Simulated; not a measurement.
# Eu4Pd4Ge4, PBE: a self-consistent calculation at fixed positions

Program: an electronic-structure code (development build), plane waves with its own PAW datasets. The cell is strained, with displaced atoms. It was generated, and needn't be a real material.

## Input

Lengths are in Å, energies in eV and positions fractional. Keys for the starting density, mixing and convergence are left out.

```yaml
crystal:
  lattice:
    - [6.314932, 0.119958, 0.063948]
    - [0.119084, 6.30036, -0.168678]
    - [-2.451899, -0.240842, 6.950489]
  atoms:
    - { symbol: Eu, position: [0.339614, 0.153841, 0.116105] }
    - { symbol: Eu, position: [0.209507, 0.605255, 0.376253] }
    - { symbol: Eu, position: [0.660866, 0.853174, 0.87328] }
    - { symbol: Eu, position: [0.815676, 0.347407, 0.602681] }
    - { symbol: Pd, position: [0.895174, 0.089773, 0.319076] }
    - { symbol: Pd, position: [0.5927, 0.605991, 0.177784] }
    - { symbol: Pd, position: [0.035965, 0.90732, 0.689301] }
    - { symbol: Pd, position: [0.448829, 0.422755, 0.816726] }
    - { symbol: Ge, position: [0.338585, 0.130178, 0.567044] }
    - { symbol: Ge, position: [0.176982, 0.608613, 0.925529] }
    - { symbol: Ge, position: [0.712858, 0.884947, 0.473586] }
    - { symbol: Ge, position: [0.815364, 0.372462, 0.010612] }
kpoints:
  mp_grid: { grid: [3, 3, 3], shift: [0.0, 0.5, 0.0] }
magnetization:
  spin_polarized: false
scf:
  occupations: { method: fermi_dirac }
  lower_state_search: "off"
hamiltonian:
  pseudopotentials: { kind: paw }
  xc: pbe
basis:
  ecutwfc: 420
```

## Result

- Free energy: -80118.1003 eV per cell, -6676.5084 eV per atom (its zero depends on the PAW datasets)
- Energy extrapolated to zero smearing: -80116.3406 eV per cell
- Valence electrons: 196
- k-points at the start of the run: 14
- Spin: not polarised

Electrons near each atom are the smooth valence density's integral over a sphere (radii in Å: Eu 1.40, Pd 1.40, Ge 1.40). The spheres may overlap, only waves up to 11 Å⁻¹ are summed, and the values aren't ionic charges.

| Atom | Electrons |
|---|---|
| Eu 1 | 14.67 |
| Eu 2 | 14.64 |
| Eu 3 | 14.74 |
| Eu 4 | 14.79 |
| Pd 5 | 17.32 |
| Pd 6 | 17.34 |
| Pd 7 | 17.52 |
| Pd 8 | 17.58 |
| Ge 9 | 12.88 |
| Ge 10 | 13.01 |
| Ge 11 | 13.42 |
| Ge 12 | 13.05 |

Long-wave Fourier components of the smooth valence density, as its integral over the cell times exp(-iG·r), in electrons:

| h k l | d, Å | Re | Im |
|---|---|---|---|
| 0 0 1 | 6.967 | -0.24 | 7.95 |
| 0 1 0 | 6.290 | -3.11 | -2.65 |
| 1 0 0 | 5.976 | -5.15 | 11.1 |
| 1 0 -1 | 5.493 | -24.8 | -4.60 |
| 0 1 -1 | 4.802 | -27.0 | 1.69 |
| 0 1 1 | 4.546 | -30.4 | 2.23 |
| 1 1 0 | 4.371 | 15.5 | 9.51 |
| 1 -1 0 | 4.294 | 18.0 | 7.15 |
| 1 1 -1 | 4.266 | 10.4 | -10.7 |
| 1 -1 -1 | 4.020 | -18.1 | -6.11 |
| 1 0 1 | 3.951 | -14.4 | -1.12 |
| 1 0 -2 | 3.547 | -0.42 | 0.71 |
| 0 0 2 | 3.484 | 3.10 | 3.48 |
| 1 -1 1 | 3.375 | 18.1 | -4.34 |

This state isn't known to be the ground state.
